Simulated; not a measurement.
# Be4Co4, a composed functional: a self-consistent calculation at fixed positions

Program: an electronic-structure code (development build), plane waves with its own PAW datasets. The cell is a slab in vacuum. It was generated, and needn't be a real material.

## Input

Lengths are in Å, energies in eV and positions fractional. Keys for the starting density, mixing and convergence are left out.

```yaml
crystal:
  lattice:
    - [2.570763, 0.0, 0.0]
    - [-0.060114, 2.691061, 0.0]
    - [0.0, 0.0, 26.36174817]
  atoms:
    - { symbol: Be, position: [0.081548, 0.099991, 0.37453078] }
    - { symbol: Be, position: [0.200533, 0.134232, 0.46815189] }
    - { symbol: Be, position: [0.203557, 0.164389, 0.57528403] }
    - { symbol: Be, position: [0.315612, 0.23073, 0.67756311] }
    - { symbol: Co, position: [0.519223, 0.492652, 0.32243689] }
    - { symbol: Co, position: [0.554041, 0.576775, 0.42961134] }
    - { symbol: Co, position: [0.673119, 0.652272, 0.52368474] }
    - { symbol: Co, position: [0.719158, 0.757827, 0.62599453] }
kpoints:
  mp_grid: { grid: [7, 7, 1], shift: [0.5, 0.5, 0.0] }
magnetization:
  spin_polarized: false
scf:
  occupations: { method: fermi_dirac }
  lower_state_search: "off"
hamiltonian:
  pseudopotentials: { kind: paw }
  xc:
    exchange: { pbe: { weight: 1.0, kappa: 1.094, mu: 0.1476 } }
    correlation: lyp
efield:
  axis: 3
  dipole_correction: true
  amplitude: -0.06
basis:
  ecutwfc: 420
```

## Result

- Free energy: -20760.1730 eV per cell, -2595.0216 eV per atom (its zero depends on the PAW datasets)
- Energy extrapolated to zero smearing: -20759.9990 eV per cell
- Valence electrons: 76
- k-points at the start of the run: 25
- Spin: not polarised

Electrons near each atom are the smooth valence density's integral over a sphere (radii in Å: Be 1.31, Co 1.39). The spheres may overlap, only waves up to 11 Å⁻¹ are summed, and the values aren't ionic charges.

| Atom | Electrons |
|---|---|
| Be 1 | 2.39 |
| Be 2 | 3.18 |
| Be 3 | 2.47 |
| Be 4 | 1.86 |
| Co 5 | 16.56 |
| Co 6 | 17.34 |
| Co 7 | 17.01 |
| Co 8 | 17.08 |

Long-wave Fourier components of the smooth valence density, as its integral over the cell times exp(-iG·r), in electrons:

| h k l | d, Å | Re | Im |
|---|---|---|---|
| 0 0 1 | 26.362 | -57.3 | -7.01 |
| 0 0 2 | 13.181 | 17.8 | 4.10 |
| 0 0 3 | 8.787 | 10.3 | 5.04 |
| 0 0 4 | 6.590 | -11.2 | -7.15 |
| 0 0 5 | 5.272 | -3.02 | -3.30 |
| 0 0 6 | 4.394 | 10.7 | 15.1 |
| 0 0 7 | 3.766 | -4.14 | -11.5 |
| 0 0 8 | 3.295 | -6.20 | -10.8 |
| 0 0 9 | 2.929 | 8.09 | 36.0 |
| 0 1 0 | 2.691 | -27.6 | 25.2 |
| 0 1 1 | 2.677 | 12.4 | -7.23 |
| 0 1 -1 | 2.677 | 28.1 | -35.9 |
| 0 1 2 | 2.637 | 5.04 | -3.29 |
| 0 1 -2 | 2.637 | -16.2 | 28.1 |

This state isn't known to be the ground state.
